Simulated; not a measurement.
# GdGa4Ti2, PBE: a self-consistent calculation at fixed positions

Program: an electronic-structure code (development build), plane waves with its own PAW datasets. The cell is a known structure type with other elements put in, then strained and with its atoms displaced. It was generated, and needn't be a real material.

## Input

Lengths are in Å, energies in eV and positions fractional. Keys for the starting density, mixing and convergence are left out.

```yaml
crystal:
  lattice:
    - [-3.350797, 3.454875, 2.804481]
    - [3.378148, -3.397204, 2.767371]
    - [3.395985, 3.442391, -2.733895]
  atoms:
    - { symbol: Gd, position: [0.031445, 0.03634, 0.02393] }
    - { symbol: Ga, position: [0.309169, 0.307765, 0.550812] }
    - { symbol: Ga, position: [0.279731, 0.697881, 0.997019] }
    - { symbol: Ga, position: [0.773309, 0.723751, 0.408708] }
    - { symbol: Ga, position: [0.722251, 0.358257, 0.029718] }
    - { symbol: Ti, position: [0.727797, 0.263719, 0.48657] }
    - { symbol: Ti, position: [0.220782, 0.69676, 0.480689] }
kpoints:
  mp_grid: { grid: [4, 4, 4], shift: [0.5, 0.0, 0.0] }
magnetization:
  spin_polarized: false
scf:
  occupations: { method: fermi_dirac }
  lower_state_search: "off"
hamiltonian:
  pseudopotentials: { kind: paw }
  xc: pbe
basis:
  ecutwfc: 420
```

## Result

- Free energy: -29458.6634 eV per cell, -4208.3805 eV per atom (its zero depends on the PAW datasets)
- Energy extrapolated to zero smearing: -29458.1885 eV per cell
- Valence electrons: 94
- k-points at the start of the run: 32
- Spin: not polarised

Electrons near each atom are the smooth valence density's integral over a sphere (radii in Å: Gd 1.40, Ga 1.40, Ti 1.40). The spheres may overlap, only waves up to 11 Å⁻¹ are summed, and the values aren't ionic charges.

| Atom | Electrons |
|---|---|
| Gd 1 | 15.95 |
| Ga 2 | 12.23 |
| Ga 3 | 12.07 |
| Ga 4 | 12.26 |
| Ga 5 | 12.20 |
| Ti 6 | 10.93 |
| Ti 7 | 11.00 |

Long-wave Fourier components of the smooth valence density, as its integral over the cell times exp(-iG·r), in electrons:

| h k l | d, Å | Re | Im |
|---|---|---|---|
| 0 0 1 | 4.864 | -3.15 | -8.61 |
| 1 -1 0 | 4.801 | -0.15 | -6.72 |
| 1 0 0 | 4.377 | 7.59 | -1.98 |
| 0 1 0 | 4.323 | -6.45 | -1.17 |
| 0 1 -1 | 4.291 | 4.91 | 0.69 |
| 1 0 -1 | 4.282 | 0.93 | 1.56 |
| 1 -1 1 | 3.448 | -7.54 | 0.05 |
| 1 -1 -1 | 3.387 | -1.65 | 2.17 |
| 1 1 -1 | 2.785 | 29.0 | -15.0 |
| 1 0 1 | 2.728 | 16.1 | -4.53 |
| 0 1 1 | 2.700 | 13.5 | -0.03 |
| 2 -1 0 | 2.696 | 24.9 | 0.72 |
| 0 1 -2 | 2.676 | 11.5 | -2.53 |
| 1 -2 1 | 2.664 | 18.4 | 4.76 |

This state isn't known to be the ground state.
